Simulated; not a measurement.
# Er2Na6O8, r2SCAN: a self-consistent calculation at fixed positions

Program: an electronic-structure code (development build), plane waves with its own PAW datasets. The cell is a known structure type with other elements put in, at an estimated volume. It was generated, and needn't be a real material.

## Input

Lengths are in Å, energies in eV and positions fractional. Keys for the starting density, mixing and convergence are left out.

```yaml
crystal:
  lattice:
    - [0.0, 4.852142, 3.362665]
    - [0.0, -4.852142, 3.362665]
    - [6.728917, 0.0, -3.362665]
  atoms:
    - { symbol: Er, position: [0.13141, 0.13141, 0.26282] }
    - { symbol: Er, position: [0.86859, 0.86859, 0.73718] }
    - { symbol: Na, position: [0.6145, 0.6145, 0.229] }
    - { symbol: Na, position: [0.3855, 0.3855, 0.771] }
    - { symbol: Na, position: [0.5, 0.0, 0.0] }
    - { symbol: Na, position: [0.0, 0.5, 0.0] }
    - { symbol: Na, position: [0.75, 0.25, 0.5] }
    - { symbol: Na, position: [0.25, 0.75, 0.5] }
    - { symbol: O, position: [0.7508, 0.7508, 0.0] }
    - { symbol: O, position: [0.2492, 0.2492, 0.0] }
    - { symbol: O, position: [0.5, 0.5, 0.5] }
    - { symbol: O, position: [0.0, 0.0, 0.5] }
    - { symbol: O, position: [0.3446, 0.9154, 0.26] }
    - { symbol: O, position: [0.6554, 0.0846, 0.74] }
    - { symbol: O, position: [0.9154, 0.3446, 0.26] }
    - { symbol: O, position: [0.0846, 0.6554, 0.74] }
kpoints:
  mp_grid: { grid: [4, 4, 3], shift: [0.0, 0.0, 0.0] }
magnetization:
  spin_polarized: false
scf:
  occupations: { method: fermi_dirac }
  lower_state_search: standard
hamiltonian:
  pseudopotentials: { kind: paw }
  xc: r2scan
basis:
  ecutwfc: 500
```

## Result

- Free energy: -37682.7538 eV per cell, -2355.1721 eV per atom (its zero depends on the PAW datasets)
- Energy extrapolated to zero smearing: -37682.4318 eV per cell
- Valence electrons: 146
- k-points at the start of the run: 26 (the crystal's symmetry wasn't imposed)
- Spin: not polarised

Electrons near each atom are the smooth valence density's integral over a sphere (radii in Å: Er 1.40, Na 1.40, O 0.95). The spheres may overlap, only waves up to 11 Å⁻¹ are summed, and the values aren't ionic charges.

| Atom | Electrons |
|---|---|
| Er 1 | 20.13 |
| Er 2 | 20.13 |
| Na 3 | 8.40 |
| Na 4 | 8.40 |
| Na 5 | 8.40 |
| Na 6 | 8.40 |
| Na 7 | 8.49 |
| Na 8 | 8.49 |
| O 9 | 5.57 |
| O 10 | 5.57 |
| O 11 | 5.58 |
| O 12 | 5.58 |
| O 13 | 5.57 |
| O 14 | 5.57 |
| O 15 | 5.57 |
| O 16 | 5.57 |

Long-wave Fourier components of the smooth valence density, as its integral over the cell times exp(-iG·r), in electrons:

| h k l | d, Å | Re | Im |
|---|---|---|---|
| 0 0 1 | 6.729 | -2.47 | 0.00 |
| 0 1 0 | 5.113 | 16.6 | 0.00 |
| 0 1 -1 | 5.113 | 16.6 | 0.00 |
| 1 0 0 | 5.113 | 16.6 | 0.00 |
| 1 0 -1 | 5.113 | 16.6 | 0.00 |
| 1 -1 0 | 4.852 | 22.7 | 0.01 |
| 1 -1 1 | 3.936 | 0.48 | -0.01 |
| 1 -1 -1 | 3.936 | 0.48 | -0.01 |
| 0 1 1 | 3.483 | -20.2 | 0.00 |
| 0 1 -2 | 3.483 | -20.2 | 0.00 |
| 1 0 1 | 3.483 | -20.2 | 0.00 |
| 1 0 -2 | 3.483 | -20.2 | 0.00 |
| 0 0 2 | 3.365 | -15.6 | 0.00 |
| 1 1 -1 | 3.363 | 16.6 | 0.00 |

This state isn't known to be the ground state.
